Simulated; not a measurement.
# Ag2AsKO4, PBE: a self-consistent calculation at fixed positions

Program: an electronic-structure code (development build), plane waves with its own PAW datasets. The cell is a slab in vacuum. It was generated, and needn't be a real material.

## Input

Lengths are in Å, energies in eV and positions fractional. Keys for the starting density, mixing and convergence are left out.

```yaml
crystal:
  lattice:
    - [5.599187, 0.0, 0.0]
    - [-2.261599, 5.010031, 0.0]
    - [0.0, 0.0, 15.76614]
  atoms:
    - { symbol: Ag, position: [0.70053, 0.299539, 0.032988] }
    - { symbol: Ag, position: [0.977439, 0.988335, 0.176585] }
    - { symbol: As, position: [0.632872, 0.358215, 0.253746] }
    - { symbol: K, position: [0.350542, 0.647548, 0.106469] }
    - { symbol: O, position: [0.304066, 0.342926, 0.262662] }
    - { symbol: O, position: [0.236224, 0.099421, 0.044408] }
    - { symbol: O, position: [0.778568, 0.525067, 0.164349] }
    - { symbol: O, position: [0.599606, 0.023958, 0.246312] }
kpoints:
  mp_grid: { grid: [4, 4, 1], shift: [0.0, 0.5, 0.0] }
magnetization:
  spin_polarized: false
scf:
  occupations: { method: fermi_dirac }
  lower_state_search: "off"
hamiltonian:
  pseudopotentials: { kind: paw }
  xc: pbe
basis:
  ecutwfc: 420
```

## Result

- Free energy: -23837.7135 eV per cell, -2979.7142 eV per atom (its zero depends on the PAW datasets)
- Energy extrapolated to zero smearing: -23837.6440 eV per cell
- Valence electrons: 86
- k-points at the start of the run: 8
- Spin: not polarised

Electrons near each atom are the smooth valence density's integral over a sphere (radii in Å: Ag 1.40, As 1.40, K 1.40, O 0.95). The spheres may overlap, only waves up to 11 Å⁻¹ are summed, and the values aren't ionic charges.

| Atom | Electrons |
|---|---|
| Ag 1 | 17.78 |
| Ag 2 | 17.77 |
| As 3 | 15.32 |
| K 4 | 7.83 |
| O 5 | 5.52 |
| O 6 | 5.33 |
| O 7 | 5.70 |
| O 8 | 5.56 |

Long-wave Fourier components of the smooth valence density, as its integral over the cell times exp(-iG·r), in electrons:

| h k l | d, Å | Re | Im |
|---|---|---|---|
| 0 0 1 | 15.766 | 41.4 | -59.3 |
| 0 0 2 | 7.883 | -15.8 | -35.9 |
| 0 0 3 | 5.255 | -5.70 | 6.10 |
| 1 0 0 | 5.103 | -6.33 | 19.0 |
| 0 1 0 | 5.010 | 0.76 | -26.1 |
| 1 0 1 | 4.855 | 12.2 | 12.1 |
| 1 0 -1 | 4.855 | -11.6 | 6.24 |
| 0 1 1 | 4.775 | -12.4 | -14.1 |
| 0 1 -1 | 4.775 | 14.9 | -10.2 |
| 1 -1 0 | 4.660 | 3.03 | -19.3 |
| 1 -1 1 | 4.469 | -14.7 | -19.4 |
| 1 -1 -1 | 4.469 | 6.61 | -0.46 |
| 1 0 2 | 4.284 | 4.46 | -11.0 |
| 1 0 -2 | 4.284 | -5.26 | 4.90 |

This state isn't known to be the ground state.
